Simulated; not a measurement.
# F4Ni2, r2SCAN +U: a self-consistent calculation at fixed positions

Program: an electronic-structure code (development build), plane waves with its own PAW datasets. The cell matches entry 2100984 of the Crystallography Open Database, at 0.975 times its volume per atom.

## Input

Lengths are in Å, energies in eV and positions fractional. Keys for the starting density, mixing and convergence are left out.

```yaml
crystal:
  lattice:
    - [4.6102576, 0.0, 0.0]
    - [0.0, 4.6102576, 0.0]
    - [0.0, 0.0, 3.05744249]
  atoms:
    - { symbol: F, position: [0.30369, 0.30369, 0.0] }
    - { symbol: F, position: [0.19631, 0.80369, 0.5] }
    - { symbol: F, position: [0.69631, 0.69631, 0.0] }
    - { symbol: F, position: [0.80369, 0.19631, 0.5] }
    - { symbol: Ni, position: [0.0, 0.0, 0.0], spin: 2.0 }
    - { symbol: Ni, position: [0.5, 0.5, 0.5], spin: -2.0 }
kpoints:
  mp_grid: { grid: [4, 4, 6], shift: [0.5, 0.5, 0.0] }
magnetization:
  spin_polarized: true
scf:
  occupations: { method: fermi_dirac }
hamiltonian:
  pseudopotentials: { kind: paw }
  xc: r2scan
  hubbard:
    projectors: all-electron-ortho-atomic
    sites: [{ species: Ni, l: d, u_eff: 3.38 }]
basis:
  ecutwfc: 500
```

## Result

- Free energy: -14930.8112 eV per cell, -2488.4685 eV per atom (its zero depends on the PAW datasets)
- Energy extrapolated to zero smearing: -14930.8112 eV per cell
- Valence electrons: 64
- k-points at the start of the run: 24
- Spin: collinear
- Total spin moment of the cell: about 0.0 μB

Electrons near each atom are the smooth valence density's integral over a sphere (radii in Å: F 0.96, Ni 1.38). The spheres may overlap, only waves up to 11 Å⁻¹ are summed, and the values aren't ionic charges. The spin moments are the program's own, from other spheres that don't overlap.

| Atom | Electrons | Spin moment, μB |
|---|---|---|
| F 1 | 6.78 | -0.03 |
| F 2 | 6.78 | 0.03 |
| F 3 | 6.78 | -0.03 |
| F 4 | 6.78 | 0.03 |
| Ni 5 | 17.64 | 1.75 |
| Ni 6 | 17.64 | -1.75 |

Long-wave Fourier components of the smooth valence density, as its integral over the cell times exp(-iG·r), in electrons:

| h k l | d, Å | Re | Im |
|---|---|---|---|
| 1 1 0 | 3.260 | 30.2 | 0.00 |
| 1 -1 0 | 3.260 | 30.2 | 0.00 |
| 0 1 1 | 2.548 | 18.1 | 0.00 |
| 0 1 -1 | 2.548 | 18.1 | 0.00 |
| 1 0 1 | 2.548 | 18.1 | 0.00 |
| 1 0 -1 | 2.548 | 18.1 | 0.00 |
| 0 2 0 | 2.305 | 8.97 | 0.00 |
| 2 0 0 | 2.305 | 8.97 | 0.00 |
| 1 1 1 | 2.230 | -15.9 | 0.00 |
| 1 1 -1 | 2.230 | -15.9 | 0.00 |
| 1 -1 1 | 2.230 | 15.9 | 0.00 |
| 1 -1 -1 | 2.230 | 15.9 | 0.00 |
| 1 2 0 | 2.062 | 9.77 | 0.00 |
| 1 -2 0 | 2.062 | -9.77 | 0.00 |

This state isn't known to be the ground state.
